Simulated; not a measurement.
# Na8Cl7S, PBE: a self-consistent calculation at fixed positions

Program: an electronic-structure code (development build), plane waves with its own PAW datasets. The cell is a crystal's, with a point defect. It was generated, and needn't be a real material.

## Input

Lengths are in Å, energies in eV and positions fractional. Keys for the starting density, mixing and convergence are left out.

```yaml
crystal:
  lattice:
    - [0.0, 5.66848496, 5.66848496]
    - [5.66848496, 0.0, 5.66848496]
    - [5.66848496, 5.66848496, 0.0]
  atoms:
    - { symbol: Na, position: [0.0, 0.0, 0.0] }
    - { symbol: Na, position: [0.01159897, 0.01159897, 0.48840103] }
    - { symbol: Na, position: [0.01159897, 0.48840103, 0.01159897] }
    - { symbol: Na, position: [0.01159897, 0.48840103, 0.48840103] }
    - { symbol: Na, position: [0.48840103, 0.01159897, 0.01159897] }
    - { symbol: Na, position: [0.48840103, 0.01159897, 0.48840103] }
    - { symbol: Na, position: [0.48840103, 0.48840103, 0.01159897] }
    - { symbol: Na, position: [0.5, 0.5, 0.5] }
    - { symbol: Cl, position: [0.25, 0.25, 0.25] }
    - { symbol: Cl, position: [0.25, 0.25, 0.75] }
    - { symbol: Cl, position: [0.25, 0.75, 0.25] }
    - { symbol: Cl, position: [0.25, 0.75, 0.75] }
    - { symbol: Cl, position: [0.75, 0.25, 0.25] }
    - { symbol: Cl, position: [0.75, 0.25, 0.75] }
    - { symbol: Cl, position: [0.75, 0.75, 0.25] }
    - { symbol: S, position: [0.75, 0.75, 0.75], spin: 1.0 }
kpoints:
  mp_grid: { grid: [3, 3, 3], shift: [0.0, 0.0, 0.0] }
magnetization:
  spin_polarized: true
scf:
  occupations: { method: gaussian, width: 0.0302 }
hamiltonian:
  pseudopotentials: { kind: paw }
  xc: pbe
basis:
  ecutwfc: 420
```

## Result

- Free energy: -20375.4824 eV per cell, -1273.4677 eV per atom (its zero depends on the PAW datasets)
- Energy extrapolated to zero smearing: -20375.4789 eV per cell
- Valence electrons: 127
- k-points at the start of the run: 4
- Spin: collinear
- Total spin moment of the cell: about 1.0 μB

Electrons near each atom are the smooth valence density's integral over a sphere (radii in Å: Na 1.40, Cl 1.28, S 1.32). The spheres may overlap, only waves up to 11 Å⁻¹ are summed, and the values aren't ionic charges. The spin moments are the program's own, from other spheres that don't overlap.

| Atom | Electrons | Spin moment, μB |
|---|---|---|
| Na 1 | 8.24 | 0.00 |
| Na 2 | 8.26 | 0.00 |
| Na 3 | 8.26 | 0.00 |
| Na 4 | 8.26 | 0.00 |
| Na 5 | 8.26 | 0.00 |
| Na 6 | 8.26 | 0.00 |
| Na 7 | 8.26 | 0.00 |
| Na 8 | 8.24 | 0.00 |
| Cl 9 | 6.28 | 0.00 |
| Cl 10 | 6.24 | 0.02 |
| Cl 11 | 6.24 | 0.02 |
| Cl 12 | 6.24 | 0.02 |
| Cl 13 | 6.24 | 0.02 |
| Cl 14 | 6.24 | 0.02 |
| Cl 15 | 6.24 | 0.02 |
| S 16 | 5.07 | 0.70 |

Long-wave Fourier components of the smooth valence density, as its integral over the cell times exp(-iG·r), in electrons:

| h k l | d, Å | Re | Im |
|---|---|---|---|
| 0 0 1 | 6.545 | 0.00 | -4.48 |
| 0 1 0 | 6.545 | 0.00 | -4.48 |
| 1 0 0 | 6.545 | 0.00 | -4.48 |
| 1 1 1 | 6.545 | 0.00 | 4.48 |
| 0 1 1 | 5.668 | 0.85 | 0.00 |
| 1 0 1 | 5.668 | 0.85 | 0.00 |
| 1 1 0 | 5.668 | 0.85 | 0.00 |
| 0 1 -1 | 4.008 | -0.71 | 0.00 |
| 1 0 -1 | 4.008 | -0.71 | 0.00 |
| 1 1 2 | 4.008 | -0.71 | 0.00 |
| 1 -1 0 | 4.008 | -0.71 | 0.00 |
| 1 2 1 | 4.008 | -0.71 | 0.00 |
| 2 1 1 | 4.008 | -0.71 | 0.00 |
| 0 1 2 | 3.418 | 0.00 | 0.02 |

This state isn't known to be the ground state.
